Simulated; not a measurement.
# EuZn6, a composed functional: a self-consistent calculation at fixed positions

Program: an electronic-structure code (development build), plane waves with its own PAW datasets. The cell is a known structure type with other elements put in, at an estimated volume. It was generated, and needn't be a real material.

## Input

Lengths are in Å, energies in eV and positions fractional. Keys for the starting density, mixing and convergence are left out.

```yaml
crystal:
  lattice:
    - [5.03357975, 0.0, 0.0]
    - [0.0, 5.03357975, 0.0]
    - [0.0, 0.0, 5.03357975]
  atoms:
    - { symbol: Eu, position: [0.5, 0.5, 0.5] }
    - { symbol: Zn, position: [0.0, 0.0, 0.2963] }
    - { symbol: Zn, position: [0.0, 0.0, 0.7037] }
    - { symbol: Zn, position: [0.2963, 0.0, 0.0] }
    - { symbol: Zn, position: [0.7037, 0.0, 0.0] }
    - { symbol: Zn, position: [0.0, 0.2963, 0.0] }
    - { symbol: Zn, position: [0.0, 0.7037, 0.0] }
kpoints:
  mp_grid: { grid: [4, 4, 4], shift: [0.5, 0.5, 0.5] }
magnetization:
  spin_polarized: false
scf:
  occupations: { method: fermi_dirac }
  lower_state_search: "off"
hamiltonian:
  pseudopotentials: { kind: paw }
  xc: { exchange: rpbe, correlation: pbe }
basis:
  ecutwfc: 420
```

## Result

- Free energy: -28706.6459 eV per cell, -4100.9494 eV per atom (its zero depends on the PAW datasets)
- Energy extrapolated to zero smearing: -28706.1921 eV per cell
- Valence electrons: 89
- k-points at the start of the run: 4
- Spin: not polarised

Electrons near each atom are the smooth valence density's integral over a sphere (radii in Å: Eu 1.40, Zn 1.40). The spheres may overlap, only waves up to 11 Å⁻¹ are summed, and the values aren't ionic charges.

| Atom | Electrons |
|---|---|
| Eu 1 | 14.71 |
| Zn 2 | 12.64 |
| Zn 3 | 12.64 |
| Zn 4 | 12.64 |
| Zn 5 | 12.64 |
| Zn 6 | 12.64 |
| Zn 7 | 12.64 |

Long-wave Fourier components of the smooth valence density, as its integral over the cell times exp(-iG·r), in electrons:

| h k l | d, Å | Re | Im |
|---|---|---|---|
| 0 0 1 | 5.034 | 22.3 | 0.00 |
| 0 1 0 | 5.034 | 22.3 | 0.00 |
| 1 0 0 | 5.034 | 22.3 | 0.00 |
| 0 1 1 | 3.559 | 18.7 | 0.00 |
| 0 1 -1 | 3.559 | 18.7 | 0.00 |
| 1 0 1 | 3.559 | 18.7 | 0.00 |
| 1 0 -1 | 3.559 | 18.7 | 0.00 |
| 1 1 0 | 3.559 | 18.7 | 0.00 |
| 1 -1 0 | 3.559 | 18.7 | 0.00 |
| 1 1 1 | 2.906 | -23.5 | 0.00 |
| 1 1 -1 | 2.906 | -23.5 | 0.00 |
| 1 -1 1 | 2.906 | -23.5 | 0.00 |
| 1 -1 -1 | 2.906 | -23.5 | 0.00 |
| 0 0 2 | 2.517 | 25.7 | 0.00 |

This state isn't known to be the ground state.
